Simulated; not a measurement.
# S2F2Nd2, r2SCAN +U: a self-consistent calculation at fixed positions

Program: an electronic-structure code (development build), plane waves with its own PAW datasets. The cell is a slab in vacuum. It was generated, and needn't be a real material.

## Input

Lengths are in Å, energies in eV and positions fractional. Keys for the starting density, mixing and convergence are left out.

```yaml
crystal:
  lattice:
    - [3.990613, 0.0, 0.0]
    - [-0.092575, -6.953368, 0.0]
    - [0.0, 0.0, 19.43152834]
  atoms:
    - { symbol: S, position: [0.197175, 0.69503, 0.54521064] }
    - { symbol: S, position: [0.777239, 0.342356, 0.43906129] }
    - { symbol: F, position: [0.750573, 0.004367, 0.5263486] }
    - { symbol: F, position: [0.281153, 0.015891, 0.44859491] }
    - { symbol: Nd, position: [0.259832, 0.252518, 0.56256658], spin: 3.0 }
    - { symbol: Nd, position: [0.763789, 0.756628, 0.43743343], spin: 3.0 }
kpoints:
  mp_grid: { grid: [5, 3, 1], shift: [0.0, 0.0, 0.0] }
magnetization:
  spin_polarized: true
scf:
  occupations: { method: fermi_dirac }
hamiltonian:
  pseudopotentials: { kind: paw }
  xc: r2scan
  hubbard: { projectors: atomic, sites: [{ species: Nd, l: f, u_eff: 2.91 }] }
efield:
  axis: 3
  dipole_correction: true
  amplitude: 0.113
basis:
  ecutwfc: 500
```

## Result

- Free energy: -18127.3467 eV per cell, -3021.2245 eV per atom (its zero depends on the PAW datasets)
- Energy extrapolated to zero smearing: -18127.2987 eV per cell
- Valence electrons: 54
- k-points at the start of the run: 8
- Spin: collinear
- Total spin moment of the cell: about 6.0 μB

Electrons near each atom are the smooth valence density's integral over a sphere (radii in Å: S 1.32, F 0.96, Nd 1.40). The spheres may overlap, only waves up to 11 Å⁻¹ are summed, and the values aren't ionic charges. The spin moments are the program's own, from other spheres that don't overlap.

| Atom | Electrons | Spin moment, μB |
|---|---|---|
| S 1 | 5.20 | -0.22 |
| S 2 | 5.12 | -0.37 |
| F 3 | 6.70 | -0.03 |
| F 4 | 6.67 | -0.03 |
| Nd 5 | 11.39 | 3.50 |
| Nd 6 | 11.30 | 2.98 |

Long-wave Fourier components of the smooth valence density, as the integral over the cell of the density times exp(-iG·r), in electrons:

| h k l | d, Å | Re | Im |
|---|---|---|---|
| 0 0 1 | 19.431 | -50.0 | -1.68 |
| 0 0 2 | 9.716 | 39.1 | 2.83 |
| 0 1 0 | 6.953 | 9.05 | -0.32 |
| 0 1 1 | 6.547 | -3.88 | -0.53 |
| 0 1 -1 | 6.547 | -13.9 | 0.86 |
| 0 0 3 | 6.477 | -24.3 | -3.13 |
| 0 1 2 | 5.654 | -0.50 | 1.52 |
| 0 1 -2 | 5.654 | 17.3 | -1.05 |
| 0 0 4 | 4.858 | 9.19 | 2.55 |
| 0 1 3 | 4.739 | 3.38 | -2.39 |
| 0 1 -3 | 4.739 | -18.2 | 0.94 |
| 1 0 0 | 3.990 | 0.97 | 0.11 |
| 0 1 4 | 3.982 | -4.54 | 2.84 |
| 0 1 -4 | 3.982 | 16.4 | -0.58 |

This state isn't known to be the ground state. An open f shell has many self-consistent states, and a run often ends in a higher one.
